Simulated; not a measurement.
# C4K2Cr2, r2SCAN: a self-consistent calculation at fixed positions

Program: an electronic-structure code (development build), plane waves with its own PAW datasets. The cell is a known structure type with other elements put in, at an estimated volume. It was generated, and needn't be a real material.

## Input

Lengths are in Å, energies in eV and positions fractional. Keys for the starting density, mixing and convergence are left out.

```yaml
crystal:
  lattice:
    - [4.95795, 0.0, 0.0]
    - [0.0, 4.95795, 0.0]
    - [0.0, 0.0, 7.682409]
  atoms:
    - { symbol: C, position: [0.1223, 0.5, 0.5] }
    - { symbol: C, position: [0.5, 0.1223, 0.0] }
    - { symbol: C, position: [0.8777, 0.5, 0.5] }
    - { symbol: C, position: [0.5, 0.8777, 0.0] }
    - { symbol: K, position: [0.0, 0.0, 0.25] }
    - { symbol: K, position: [0.0, 0.0, 0.75] }
    - { symbol: Cr, position: [0.5, 0.5, 0.0], spin: 3.0 }
    - { symbol: Cr, position: [0.5, 0.5, 0.5], spin: 3.0 }
kpoints:
  mp_grid: { grid: [4, 4, 3], shift: [0.0, 0.0, 0.5] }
magnetization:
  spin_polarized: true
scf:
  occupations: { method: fermi_dirac, width: 0.0963 }
hamiltonian:
  pseudopotentials: { kind: paw }
  xc: r2scan
basis:
  ecutwfc: 500
```

## Result

- Free energy: -10852.2123 eV per cell, -1356.5265 eV per atom (its zero depends on the PAW datasets)
- Energy extrapolated to zero smearing: -10852.1898 eV per cell
- Valence electrons: 62
- k-points at the start of the run: 26 (the crystal's symmetry wasn't imposed)
- Spin: collinear
- Total spin moment of the cell: about 0.0 μB

Electrons near each atom are the smooth valence density's integral over a sphere (radii in Å: C 1.06, K 1.40, Cr 1.40). The spheres may overlap, only waves up to 11 Å⁻¹ are summed, and the values aren't ionic charges. The spin moments are the program's own, from other spheres that don't overlap.

| Atom | Electrons | Spin moment, μB |
|---|---|---|
| C 1 | 4.48 | 0.00 |
| C 2 | 4.48 | 0.00 |
| C 3 | 4.48 | 0.00 |
| C 4 | 4.48 | 0.00 |
| K 5 | 7.82 | 0.00 |
| K 6 | 7.82 | 0.00 |
| Cr 7 | 13.62 | -2.91 |
| Cr 8 | 13.62 | 2.91 |

Long-wave Fourier components of the smooth valence density, as its integral over the cell times exp(-iG·r), in electrons:

| h k l | d, Å | Re | Im |
|---|---|---|---|
| 0 1 0 | 4.958 | -11.7 | 0.00 |
| 1 0 0 | 4.958 | -11.7 | 0.00 |
| 0 1 1 | 4.166 | 10.8 | 0.00 |
| 0 1 -1 | 4.166 | 10.8 | 0.00 |
| 1 0 1 | 4.166 | -10.8 | 0.00 |
| 1 0 -1 | 4.166 | -10.8 | 0.00 |
| 0 0 2 | 3.841 | 21.2 | 0.00 |
| 1 1 0 | 3.506 | 24.0 | 0.00 |
| 1 -1 0 | 3.506 | 24.0 | 0.00 |
| 0 1 2 | 3.037 | -30.6 | 0.00 |
| 0 1 -2 | 3.037 | -30.6 | 0.00 |
| 1 0 2 | 3.037 | -30.6 | 0.00 |
| 1 0 -2 | 3.037 | -30.6 | 0.00 |
| 1 1 2 | 2.589 | 2.69 | 0.00 |

This state isn't known to be the ground state.
